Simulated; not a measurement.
# O4C4H2Li2, PBE: a self-consistent calculation at fixed positions

Program: an electronic-structure code (development build), plane waves with its own PAW datasets. The cell is strained, with displaced atoms. It was generated, and needn't be a real material.

## Input

Lengths are in Å, energies in eV and positions fractional. Keys for the starting density, mixing and convergence are left out.

```yaml
crystal:
  lattice:
    - [3.322595, 0.020035, -0.002259]
    - [0.991831, 4.832317, 0.011733]
    - [0.443578, 1.674002, 7.175649]
  atoms:
    - { symbol: O, position: [0.892692, 0.818779, 0.716532] }
    - { symbol: O, position: [0.110314, 0.184656, 0.28343] }
    - { symbol: O, position: [0.603691, 0.274987, 0.643471] }
    - { symbol: O, position: [0.401808, 0.726472, 0.351558] }
    - { symbol: C, position: [0.809836, 0.057491, 0.757142] }
    - { symbol: C, position: [0.208331, 0.946999, 0.246849] }
    - { symbol: C, position: [0.919837, 0.10363, 0.932413] }
    - { symbol: C, position: [0.081784, 0.899305, 0.067176] }
    - { symbol: H, position: [0.863331, 0.323145, 0.955043] }
    - { symbol: H, position: [0.144472, 0.679058, 0.052957] }
    - { symbol: Li, position: [0.437703, 0.683473, 0.622192] }
    - { symbol: Li, position: [0.544156, 0.315039, 0.381496] }
kpoints:
  mp_grid: { grid: [6, 4, 3], shift: [0.0, 0.5, 0.5] }
magnetization:
  spin_polarized: false
scf:
  occupations: { method: fermi_dirac }
  lower_state_search: "off"
hamiltonian:
  pseudopotentials: { kind: paw }
  xc: pbe
basis:
  ecutwfc: 420
```

## Result

- Free energy: -3717.1616 eV per cell, -309.7635 eV per atom (its zero depends on the PAW datasets)
- Energy extrapolated to zero smearing: -3717.1616 eV per cell
- Valence electrons: 48
- k-points at the start of the run: 36
- Spin: not polarised

Electrons near each atom are the smooth valence density's integral over a sphere (radii in Å: O 0.95, C 1.06, H 0.66, Li 1.40). The spheres may overlap, only waves up to 11 Å⁻¹ are summed, and the values aren't ionic charges.

| Atom | Electrons |
|---|---|
| O 1 | 6.00 |
| O 2 | 6.03 |
| O 3 | 5.95 |
| O 4 | 6.00 |
| C 5 | 5.62 |
| C 6 | 5.78 |
| C 7 | 4.82 |
| C 8 | 4.75 |
| H 9 | 0.84 |
| H 10 | 0.87 |
| Li 11 | 3.54 |
| Li 12 | 3.61 |

Long-wave Fourier components of the smooth valence density, as its integral over the cell times exp(-iG·r), in electrons:

| h k l | d, Å | Re | Im |
|---|---|---|---|
| 0 0 1 | 7.172 | -4.68 | -0.09 |
| 0 1 0 | 4.698 | 10.8 | -0.17 |
| 0 1 1 | 4.422 | 5.44 | 0.13 |
| 0 0 2 | 3.586 | -11.4 | -0.02 |
| 0 1 -1 | 3.572 | 5.13 | 0.08 |
| 1 0 0 | 3.251 | 2.82 | -0.28 |
| 0 1 2 | 3.230 | -3.86 | -0.19 |
| 1 0 1 | 2.974 | -3.91 | 0.44 |
| 1 1 0 | 2.962 | 14.3 | -0.20 |
| 1 0 -1 | 2.947 | 24.0 | -0.41 |
| 1 1 1 | 2.902 | -14.3 | 0.37 |
| 1 1 -1 | 2.599 | 12.1 | -0.67 |
| 0 1 -2 | 2.579 | -5.05 | -0.40 |
| 1 1 2 | 2.482 | 7.95 | -0.04 |

This state isn't known to be the ground state.
